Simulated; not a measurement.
# ScF, PBE: a self-consistent calculation at fixed positions

Program: an electronic-structure code (development build), plane waves with its own PAW datasets. The cell is a known structure type with other elements put in, then strained and with its atoms displaced. It was generated, and needn't be a real material.

## Input

Lengths are in Å, energies in eV and positions fractional. Keys for the starting density, mixing and convergence are left out.

```yaml
crystal:
  lattice:
    - [0.003952, 2.346591, 2.431945]
    - [2.339064, 0.021809, 2.414089]
    - [2.320622, 2.310292, 0.04025]
  atoms:
    - { symbol: Sc, position: [0.494286, 0.555784, 0.494122] }
    - { symbol: F, position: [0.991699, 0.982775, 0.000445] }
kpoints:
  mp_grid: { grid: [7, 7, 7], shift: [0.5, 0.5, 0.0] }
magnetization:
  spin_polarized: false
scf:
  occupations: { method: fermi_dirac }
  lower_state_search: "off"
hamiltonian:
  pseudopotentials: { kind: paw }
  xc: pbe
basis:
  ecutwfc: 420
```

## Result

- Free energy: -2944.8998 eV per cell, -1472.4499 eV per atom (its zero depends on the PAW datasets)
- Energy extrapolated to zero smearing: -2944.8625 eV per cell
- Valence electrons: 18
- k-points at the start of the run: 172
- Spin: not polarised

Electrons near each atom are the smooth valence density's integral over a sphere (radii in Å: Sc 1.40, F 0.96). The spheres may overlap, only waves up to 11 Å⁻¹ are summed, and the values aren't ionic charges.

| Atom | Electrons |
|---|---|
| Sc 1 | 9.77 |
| F 2 | 6.74 |

Long-wave Fourier components of the smooth valence density, as its integral over the cell times exp(-iG·r), in electrons:

| h k l | d, Å | Re | Im |
|---|---|---|---|
| 1 1 1 | 2.736 | -0.63 | 2.45 |
| 1 0 0 | 2.731 | -0.80 | 0.05 |
| 0 1 0 | 2.704 | -0.41 | 2.58 |
| 0 0 1 | 2.675 | -0.72 | -0.23 |
| 1 1 0 | 2.402 | 9.51 | -0.85 |
| 0 1 1 | 2.328 | 9.27 | -1.05 |
| 1 0 1 | 2.317 | 9.47 | 0.58 |
| 2 1 1 | 1.689 | 6.23 | -0.07 |
| 1 2 1 | 1.680 | 5.62 | -0.97 |
| 1 0 -1 | 1.664 | 6.21 | 0.17 |
| 0 1 -1 | 1.647 | 5.86 | -0.78 |
| 1 -1 0 | 1.647 | 5.88 | 0.94 |
| 1 1 2 | 1.637 | 5.91 | -0.22 |
| 2 2 1 | 1.452 | 0.55 | 2.00 |

This state isn't known to be the ground state.
